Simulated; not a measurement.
# La3Br3Ga, PBE: a self-consistent calculation at fixed positions

Program: an electronic-structure code (development build), plane waves with its own PAW datasets. The cell matches entry 1532436 of the Crystallography Open Database, at 1.006 times its volume per atom.

## Input

Lengths are in Å, energies in eV and positions fractional. Keys for the starting density, mixing and convergence are left out.

```yaml
crystal:
  lattice:
    - [6.086895, 0.0, 0.0]
    - [0.0, 6.086895, 0.0]
    - [0.0, 0.0, 6.086895]
  atoms:
    - { symbol: La, position: [0.5, 0.5, 0.0] }
    - { symbol: La, position: [0.0, 0.5, 0.5] }
    - { symbol: La, position: [0.5, 0.0, 0.5] }
    - { symbol: Br, position: [0.5, 0.0, 0.0] }
    - { symbol: Br, position: [0.0, 0.5, 0.0] }
    - { symbol: Br, position: [0.0, 0.0, 0.5] }
    - { symbol: Ga, position: [0.5, 0.5, 0.5] }
kpoints:
  mp_grid: { grid: [3, 3, 3], shift: [0.0, 0.0, 0.0] }
magnetization:
  spin_polarized: false
scf:
  occupations: { method: fermi_dirac }
  lower_state_search: "off"
hamiltonian:
  pseudopotentials: { kind: paw }
  xc: pbe
basis:
  ecutwfc: 420
```

## Result

- Free energy: -30892.7976 eV per cell, -4413.2568 eV per atom (its zero depends on the PAW datasets)
- Energy extrapolated to zero smearing: -30892.7545 eV per cell
- Valence electrons: 67
- k-points at the start of the run: 4
- Spin: not polarised

Electrons near each atom are the smooth valence density's integral over a sphere (radii in Å: La 1.40, Br 1.40, Ga 1.40). The spheres may overlap, only waves up to 11 Å⁻¹ are summed, and the values aren't ionic charges.

| Atom | Electrons |
|---|---|
| La 1 | 8.22 |
| La 2 | 8.22 |
| La 3 | 8.22 |
| Br 4 | 6.15 |
| Br 5 | 6.15 |
| Br 6 | 6.15 |
| Ga 7 | 12.12 |

Long-wave Fourier components of the smooth valence density, as its integral over the cell times exp(-iG·r), in electrons:

| h k l | d, Å | Re | Im |
|---|---|---|---|
| 0 0 1 | 6.087 | -14.6 | 0.00 |
| 0 1 0 | 6.087 | -14.6 | 0.00 |
| 1 0 0 | 6.087 | -14.6 | 0.00 |
| 0 1 1 | 4.304 | 0.02 | 0.00 |
| 0 1 -1 | 4.304 | 0.02 | 0.00 |
| 1 0 1 | 4.304 | 0.02 | 0.00 |
| 1 0 -1 | 4.304 | 0.02 | 0.00 |
| 1 1 0 | 4.304 | 0.02 | 0.00 |
| 1 -1 0 | 4.304 | 0.02 | 0.00 |
| 1 1 1 | 3.514 | -5.70 | 0.00 |
| 1 1 -1 | 3.514 | -5.70 | 0.00 |
| 1 -1 1 | 3.514 | -5.70 | 0.00 |
| 1 -1 -1 | 3.514 | -5.70 | 0.00 |
| 0 0 2 | 3.043 | 30.2 | 0.00 |

This state isn't known to be the ground state.
